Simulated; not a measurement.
# RbCd4As3, HSE06: a self-consistent calculation at fixed positions

Program: an electronic-structure code (development build), plane waves with its own PAW datasets. The cell is strained, with displaced atoms. It was generated, and needn't be a real material.

## Input

Lengths are in Å, energies in eV and positions fractional. Keys for the starting density, mixing and convergence are left out.

```yaml
crystal:
  lattice:
    - [4.433417, -0.08997, 0.003644]
    - [-2.294624, 3.689168, 0.086983]
    - [-2.232652, 1.541901, 11.936414]
  atoms:
    - { symbol: Rb, position: [0.512117, 0.497312, 0.504008] }
    - { symbol: Cd, position: [0.061859, 0.893755, 0.254949] }
    - { symbol: Cd, position: [0.894929, 0.097859, 0.742309] }
    - { symbol: Cd, position: [0.300325, 0.701047, 0.904365] }
    - { symbol: Cd, position: [0.688914, 0.308623, 0.105121] }
    - { symbol: As, position: [0.214988, 0.767541, 0.69279] }
    - { symbol: As, position: [0.776969, 0.208175, 0.31398] }
    - { symbol: As, position: [0.00484, 0.003722, 0.015736] }
kpoints:
  mp_grid: { grid: [3, 3, 1], shift: [0, 0, 0] }
magnetization:
  spin_polarized: false
scf:
  occupations: { method: methfessel_paxton, width: 0.0453 }
hamiltonian:
  pseudopotentials: { kind: paw }
  xc: hse06
basis:
  ecutwfc: 420
```

## Result

The hybrid ran on the mesh above. Its free energy and density were then corrected to a 5×5×2 mesh, by adding the change that a PBE run showed between the two meshes.

- Free energy: -50875.5027 eV per cell, -6359.4378 eV per atom (its zero depends on the PAW datasets)
- Valence electrons: 134
- k-points at the start of the run: 5
- Spin: not polarised

Electrons near each atom are the smooth valence density's integral over a sphere (radii in Å: Rb 1.40, Cd 1.40, As 1.40). The spheres may overlap, only waves up to 11 Å⁻¹ are summed, and the values aren't ionic charges.

| Atom | Electrons |
|---|---|
| Rb 1 | 7.51 |
| Cd 2 | 18.91 |
| Cd 3 | 18.91 |
| Cd 4 | 18.77 |
| Cd 5 | 18.87 |
| As 6 | 14.32 |
| As 7 | 14.32 |
| As 8 | 14.20 |

Long-wave Fourier components of the smooth valence density, as its integral over the cell times exp(-iG·r), in electrons:

| h k l | d, Å | Re | Im |
|---|---|---|---|
| 0 0 1 | 11.898 | 25.0 | -1.98 |
| 0 0 2 | 5.949 | -24.0 | -3.36 |
| 0 0 3 | 3.966 | 21.3 | -3.40 |
| 1 -1 -1 | 3.844 | 26.2 | 3.49 |
| 1 -1 0 | 3.752 | -16.2 | 0.32 |
| 1 0 0 | 3.707 | 26.2 | 3.35 |
| 1 0 -1 | 3.618 | -16.8 | -0.33 |
| 0 1 0 | 3.603 | 24.4 | 0.90 |
| 0 1 1 | 3.599 | -13.5 | -0.57 |
| 1 -1 -2 | 3.570 | 34.1 | 1.84 |
| 1 0 1 | 3.464 | 27.0 | -4.07 |
| 1 -1 1 | 3.361 | -34.5 | -5.81 |
| 0 1 -1 | 3.314 | 23.7 | 2.46 |
| 0 1 2 | 3.307 | -35.1 | -0.30 |

This state isn't known to be the ground state.
